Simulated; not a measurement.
# CsPb4As3, r2SCAN: a self-consistent calculation at fixed positions

Program: an electronic-structure code (development build), plane waves with its own PAW datasets. The cell is a known structure type with other elements put in, at an estimated volume. It was generated, and needn't be a real material.

## Input

Lengths are in Å, energies in eV and positions fractional. Keys for the starting density, mixing and convergence are left out.

```yaml
crystal:
  lattice:
    - [4.685514, 0.0, 0.0]
    - [0.0, 4.685514, 0.0]
    - [0.0, 0.0, 11.234195]
  atoms:
    - { symbol: Cs, position: [0.0, 0.0, 0.5] }
    - { symbol: Pb, position: [0.0, 0.5, 0.16323] }
    - { symbol: Pb, position: [0.5, 0.0, 0.16323] }
    - { symbol: Pb, position: [0.0, 0.5, 0.83677] }
    - { symbol: Pb, position: [0.5, 0.0, 0.83677] }
    - { symbol: As, position: [0.5, 0.5, 0.3015] }
    - { symbol: As, position: [0.5, 0.5, 0.6985] }
    - { symbol: As, position: [0.0, 0.0, 0.0] }
kpoints:
  mp_grid: { grid: [4, 4, 2], shift: [0.5, 0.5, 0.0] }
magnetization:
  spin_polarized: false
scf:
  occupations: { method: fermi_dirac }
  lower_state_search: "off"
hamiltonian:
  pseudopotentials: { kind: paw }
  xc: r2scan
basis:
  ecutwfc: 500
```

## Result

- Free energy: -67963.3696 eV per cell, -8495.4212 eV per atom (its zero depends on the PAW datasets)
- Energy extrapolated to zero smearing: -67963.3477 eV per cell
- Valence electrons: 110
- k-points at the start of the run: 6
- Spin: not polarised

Electrons near each atom are the smooth valence density's integral over a sphere (radii in Å: Cs 1.40, Pb 1.40, As 1.40). The spheres may overlap, only waves up to 11 Å⁻¹ are summed, and the values aren't ionic charges.

| Atom | Electrons |
|---|---|
| Cs 1 | 6.67 |
| Pb 2 | 12.08 |
| Pb 3 | 12.08 |
| Pb 4 | 12.08 |
| Pb 5 | 12.08 |
| As 6 | 14.06 |
| As 7 | 14.06 |
| As 8 | 14.00 |

Long-wave Fourier components of the smooth valence density, as its integral over the cell times exp(-iG·r), in electrons:

| h k l | d, Å | Re | Im |
|---|---|---|---|
| 0 0 1 | 11.234 | 24.6 | 0.00 |
| 0 0 2 | 5.617 | -22.7 | 0.00 |
| 0 1 0 | 4.686 | -7.28 | 0.00 |
| 1 0 0 | 4.686 | -7.28 | 0.00 |
| 0 1 1 | 4.324 | 14.9 | 0.00 |
| 0 1 -1 | 4.324 | 14.9 | 0.00 |
| 1 0 1 | 4.324 | 14.9 | 0.00 |
| 1 0 -1 | 4.324 | 14.9 | 0.00 |
| 0 0 3 | 3.745 | -10.3 | 0.00 |
| 0 1 2 | 3.598 | 33.2 | 0.00 |
| 0 1 -2 | 3.598 | 33.2 | 0.00 |
| 1 0 2 | 3.598 | 33.2 | 0.00 |
| 1 0 -2 | 3.598 | 33.2 | 0.00 |
| 1 1 0 | 3.313 | 2.84 | 0.00 |

This state isn't known to be the ground state.
